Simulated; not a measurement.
# NbN, r2SCAN +U: a self-consistent calculation at fixed positions

Program: an electronic-structure code (development build), plane waves with its own PAW datasets. The cell is a known structure type with other elements put in, at an estimated volume. It was generated, and needn't be a real material.

## Input

Lengths are in Å, energies in eV and positions fractional. Keys for the starting density, mixing and convergence are left out.

```yaml
crystal:
  lattice:
    - [0.0, 2.1886926, 2.1886926]
    - [2.1886926, 0.0, 2.1886926]
    - [2.1886926, 2.1886926, 0.0]
  atoms:
    - { symbol: Nb, position: [0.0, 0.0, 0.0], spin: 2.0 }
    - { symbol: "N", position: [0.5, 0.5, 0.5] }
kpoints:
  mp_grid: { grid: [7, 7, 7], shift: [0.0, 0.0, 0.0] }
magnetization:
  spin_polarized: true
scf:
  occupations: { method: fermi_dirac }
hamiltonian:
  pseudopotentials: { kind: paw }
  xc: r2scan
  hubbard:
    projectors: all-electron-ortho-atomic
    sites: [{ species: Nb, l: d, u_eff: 2.3 }]
basis:
  ecutwfc: 500
```

## Result

- Free energy: -4947.9811 eV per cell, -2473.9906 eV per atom (its zero depends on the PAW datasets)
- Energy extrapolated to zero smearing: -4947.9676 eV per cell
- Valence electrons: 18
- k-points at the start of the run: 20
- Spin: collinear, with every site's spin moment under 0.01 μB

Electrons near each atom are the smooth valence density's integral over a sphere (radii in Å: Nb 1.40, N 1.02). The spheres may overlap, only waves up to 11 Å⁻¹ are summed, and the values aren't ionic charges.

| Atom | Electrons |
|---|---|
| Nb 1 | 11.76 |
| N 2 | 5.17 |

Eigenvalues of the Hubbard occupation matrices (spin up; spin down):

- Nb 1 4d: 0.31 0.31 0.44 0.44 0.44; 0.31 0.31 0.44 0.44 0.44

Long-wave Fourier components of the smooth valence density, as its integral over the cell times exp(-iG·r), in electrons:

| h k l | d, Å | Re | Im |
|---|---|---|---|
| 0 0 1 | 2.527 | 2.53 | 0.00 |
| 0 1 0 | 2.527 | 2.53 | 0.00 |
| 1 0 0 | 2.527 | 2.53 | 0.00 |
| 1 1 1 | 2.527 | 2.53 | 0.00 |
| 0 1 1 | 2.189 | 6.80 | 0.00 |
| 1 0 1 | 2.189 | 6.80 | 0.00 |
| 1 1 0 | 2.189 | 6.80 | 0.00 |
| 1 2 1 | 1.548 | 3.13 | 0.00 |
| 2 1 1 | 1.548 | 3.13 | 0.00 |
| 0 1 -1 | 1.548 | 3.13 | 0.00 |
| 1 0 -1 | 1.548 | 3.13 | 0.00 |
| 1 1 2 | 1.548 | 3.13 | 0.00 |
| 1 -1 0 | 1.548 | 3.13 | 0.00 |
| 0 1 2 | 1.320 | 0.41 | 0.00 |

This state isn't known to be the ground state.
